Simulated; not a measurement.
# Re2Tl2Cl8, LDA with spin-orbit coupling: a self-consistent calculation at fixed positions

Program: an electronic-structure code (development build), plane waves with its own PAW datasets. The cell is a known structure type with other elements put in, at an estimated volume. It was generated, and needn't be a real material.

## Input

Lengths are in Å, energies in eV and positions fractional. Keys for the starting density, mixing and convergence are left out.

```yaml
crystal:
  lattice:
    - [0.0, 5.705846, 0.0]
    - [6.023218, -2.852923, 0.0]
    - [1.986193, 0.0, -9.272631]
  atoms:
    - { symbol: Re, position: [0.0, 0.5, 0.5] }
    - { symbol: Re, position: [0.5, 0.5, 0.0] }
    - { symbol: Tl, position: [0.226, 0.0, 0.75] }
    - { symbol: Tl, position: [0.774, 0.0, 0.25] }
    - { symbol: Cl, position: [0.7956, 0.124, 0.57] }
    - { symbol: Cl, position: [0.6716, 0.876, 0.93] }
    - { symbol: Cl, position: [0.2044, 0.876, 0.43] }
    - { symbol: Cl, position: [0.3284, 0.124, 0.07] }
    - { symbol: Cl, position: [0.7211, 0.5388, 0.645] }
    - { symbol: Cl, position: [0.1823, 0.4612, 0.855] }
    - { symbol: Cl, position: [0.2789, 0.4612, 0.355] }
    - { symbol: Cl, position: [0.8177, 0.5388, 0.145] }
kpoints:
  mp_grid: { grid: [4, 3, 2], shift: [0.5, 0.5, 0.5] }
magnetization:
  noncollinear: true
  spin_orbit: true
scf:
  occupations: { method: gaussian, width: 0.0641 }
hamiltonian:
  pseudopotentials: { kind: paw_fr }
  xc: lda
basis:
  ecutwfc: 420
```

## Result

- Free energy: -51983.7934 eV per cell, -4331.9828 eV per atom (its zero depends on the PAW datasets)
- Energy extrapolated to zero smearing: -51983.7787 eV per cell
- Valence electrons: 112
- k-points at the start of the run: 12
- Spin: spinor wavefunctions, with every site's spin moment under 0.01 μB

Electrons near each atom are the smooth valence density's integral over a sphere (radii in Å: Re 1.40, Tl 1.40, Cl 1.28). The spheres may overlap, only waves up to 11 Å⁻¹ are summed, and the values aren't ionic charges.

| Atom | Electrons |
|---|---|
| Re 1 | 13.85 |
| Re 2 | 13.85 |
| Tl 3 | 11.10 |
| Tl 4 | 11.10 |
| Cl 5 | 6.28 |
| Cl 6 | 6.28 |
| Cl 7 | 6.28 |
| Cl 8 | 6.28 |
| Cl 9 | 6.26 |
| Cl 10 | 6.26 |
| Cl 11 | 6.26 |
| Cl 12 | 6.26 |

Long-wave Fourier components of the smooth valence density, as its integral over the cell times exp(-iG·r), in electrons:

| h k l | d, Å | Re | Im |
|---|---|---|---|
| 0 1 0 | 5.890 | -9.80 | 0.00 |
| 1 0 0 | 5.135 | 3.49 | 0.00 |
| 1 -1 0 | 5.135 | 3.49 | 0.00 |
| 1 0 1 | 4.677 | -15.8 | 0.00 |
| 1 -1 -1 | 4.677 | 15.8 | 0.00 |
| 0 0 2 | 4.636 | 11.5 | 0.00 |
| 1 0 -1 | 4.328 | -34.8 | 0.00 |
| 1 -1 1 | 4.328 | 34.8 | 0.00 |
| 0 1 2 | 4.082 | -31.4 | 0.00 |
| 1 0 2 | 3.609 | 12.3 | 0.00 |
| 1 -1 -2 | 3.609 | 12.3 | 0.00 |
| 0 1 -2 | 3.321 | -17.4 | 0.00 |
| 1 0 -2 | 3.295 | -18.4 | 0.00 |
| 1 -1 2 | 3.295 | -18.4 | 0.00 |

This state isn't known to be the ground state.
